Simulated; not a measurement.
# RbPd2, r2SCAN: a self-consistent calculation at fixed positions

Program: an electronic-structure code (development build), plane waves with its own PAW datasets. The system is an isolated atom, molecule or cluster in a periodic box.

## Input

Lengths are in Å, energies in eV and positions fractional. Keys for the starting density, mixing and convergence are left out.

```yaml
crystal:
  lattice:
    - [9.932116, 0.0, 0.0]
    - [0.0, 7.549375, 0.0]
    - [0.0, 0.0, 12.016119]
  atoms:
    - { symbol: Rb, position: [0.37154758, 0.511184221, 0.456820372] }
    - { symbol: Pd, position: [0.521658582, 0.488815779, 0.692891386] }
    - { symbol: Pd, position: [0.62845242, 0.492441552, 0.307108614] }
kpoints:
  mp_grid: { grid: [1, 1, 1], shift: [0.0, 0.0, 0.0] }
magnetization:
  spin_polarized: false
scf:
  occupations: { method: fermi_dirac, width: 0.0208 }
  lower_state_search: "off"
hamiltonian:
  pseudopotentials: { kind: paw }
  xc: r2scan
basis:
  ecutwfc: 500
```

## Result

- Free energy: -17242.6497 eV per cell, -5747.5499 eV per atom (its zero depends on the PAW datasets)
- Energy extrapolated to zero smearing: -17242.6353 eV per cell
- Valence electrons: 45
- k-points at the start of the run: 1
- Spin: not polarised

Electrons near each atom are the smooth valence density's integral over a sphere (radii in Å: Rb 1.40, Pd 1.40). The spheres may overlap, only waves up to 11 Å⁻¹ are summed, and the values aren't ionic charges.

| Atom | Electrons |
|---|---|
| Rb 1 | 7.46 |
| Pd 2 | 17.06 |
| Pd 3 | 17.06 |

Long-wave Fourier components of the smooth valence density, as its integral over the cell times exp(-iG·r), in electrons:

| h k l | d, Å | Re | Im |
|---|---|---|---|
| 0 0 1 | 12.016 | -20.3 | -2.16 |
| 1 0 0 | 9.932 | -34.9 | 9.28 |
| 1 0 1 | 7.655 | 23.0 | -3.24 |
| 1 0 -1 | 7.655 | 7.26 | 3.33 |
| 0 1 0 | 7.549 | -41.1 | -1.46 |
| 0 1 1 | 6.392 | 18.9 | 2.14 |
| 0 1 -1 | 6.392 | 17.9 | -1.74 |
| 1 1 0 | 6.010 | 33.1 | -7.46 |
| 1 -1 0 | 6.010 | 31.0 | -10.1 |
| 0 0 2 | 6.008 | -18.3 | 3.54 |
| 1 1 1 | 5.375 | -22.3 | 2.49 |
| 1 1 -1 | 5.375 | -6.40 | -2.79 |
| 1 -1 1 | 5.375 | -20.0 | 3.92 |
| 1 -1 -1 | 5.375 | -6.52 | -3.18 |

This state isn't known to be the ground state.
